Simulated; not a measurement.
# O8TaRb3, PBE: a self-consistent calculation at fixed positions

Program: an electronic-structure code (development build), plane waves with its own PAW datasets. The cell matches entry 1539332 of the Crystallography Open Database, at 1.044 times its volume per atom.

## Input

Lengths are in Å, energies in eV and positions fractional. Keys for the starting density, mixing and convergence are left out.

```yaml
crystal:
  lattice:
    - [-3.58115, 3.58115, 4.093467]
    - [3.58115, -3.58115, 4.093467]
    - [3.58115, 3.58115, -4.093467]
  atoms:
    - { symbol: O, position: [0.339, 0.339, 0.272] }
    - { symbol: O, position: [0.661, 0.933, 0.0] }
    - { symbol: O, position: [0.067, 0.067, 0.728] }
    - { symbol: O, position: [0.933, 0.661, 0.0] }
    - { symbol: Ta, position: [0.0, 0.0, 0.0] }
    - { symbol: Rb, position: [0.5, 0.5, 0.0] }
    - { symbol: O, position: [0.272, 0.272, 0.428] }
    - { symbol: O, position: [0.728, 0.156, 0.0] }
    - { symbol: O, position: [0.844, 0.844, 0.572] }
    - { symbol: O, position: [0.156, 0.728, 0.0] }
    - { symbol: Rb, position: [0.75, 0.25, 0.5] }
    - { symbol: Rb, position: [0.25, 0.75, 0.5] }
kpoints:
  mp_grid: { grid: [4, 4, 4], shift: [0.5, 0.5, 0.5] }
magnetization:
  spin_polarized: false
scf:
  occupations: { method: fermi_dirac }
  lower_state_search: "off"
hamiltonian:
  pseudopotentials: { kind: paw }
  xc: pbe
basis:
  ecutwfc: 420
```

## Result

- Free energy: -24269.2805 eV per cell, -2022.4400 eV per atom (its zero depends on the PAW datasets)
- Energy extrapolated to zero smearing: -24269.2804 eV per cell
- Valence electrons: 88
- k-points at the start of the run: 11
- Spin: not polarised

Electrons near each atom are the smooth valence density's integral over a sphere (radii in Å: O 0.95, Ta 1.40, Rb 1.40). The spheres may overlap, only waves up to 11 Å⁻¹ are summed, and the values aren't ionic charges.

| Atom | Electrons |
|---|---|
| O 1 | 5.73 |
| O 2 | 5.73 |
| O 3 | 5.73 |
| O 4 | 5.73 |
| Ta 5 | 11.10 |
| Rb 6 | 7.48 |
| O 7 | 5.70 |
| O 8 | 5.70 |
| O 9 | 5.70 |
| O 10 | 5.70 |
| Rb 11 | 7.49 |
| Rb 12 | 7.49 |

Long-wave Fourier components of the smooth valence density, as its integral over the cell times exp(-iG·r), in electrons:

| h k l | d, Å | Re | Im |
|---|---|---|---|
| 0 1 0 | 5.391 | 11.9 | 0.00 |
| 0 1 -1 | 5.391 | 11.9 | 0.00 |
| 1 0 0 | 5.391 | 11.9 | 0.00 |
| 1 0 -1 | 5.391 | 11.9 | 0.00 |
| 0 0 1 | 5.064 | 13.5 | 0.00 |
| 1 -1 0 | 5.064 | 13.5 | 0.00 |
| 1 1 -1 | 4.093 | 0.94 | 0.00 |
| 1 -1 1 | 3.581 | 2.86 | 0.00 |
| 1 -1 -1 | 3.581 | 2.86 | 0.00 |
| 0 2 -1 | 3.184 | 14.3 | -17.0 |
| 1 1 0 | 3.184 | 14.3 | 17.0 |
| 1 1 -2 | 3.184 | 14.3 | 17.0 |
| 2 0 -1 | 3.184 | 14.3 | -17.0 |
| 0 1 1 | 2.983 | -1.46 | 15.0 |

This state isn't known to be the ground state.
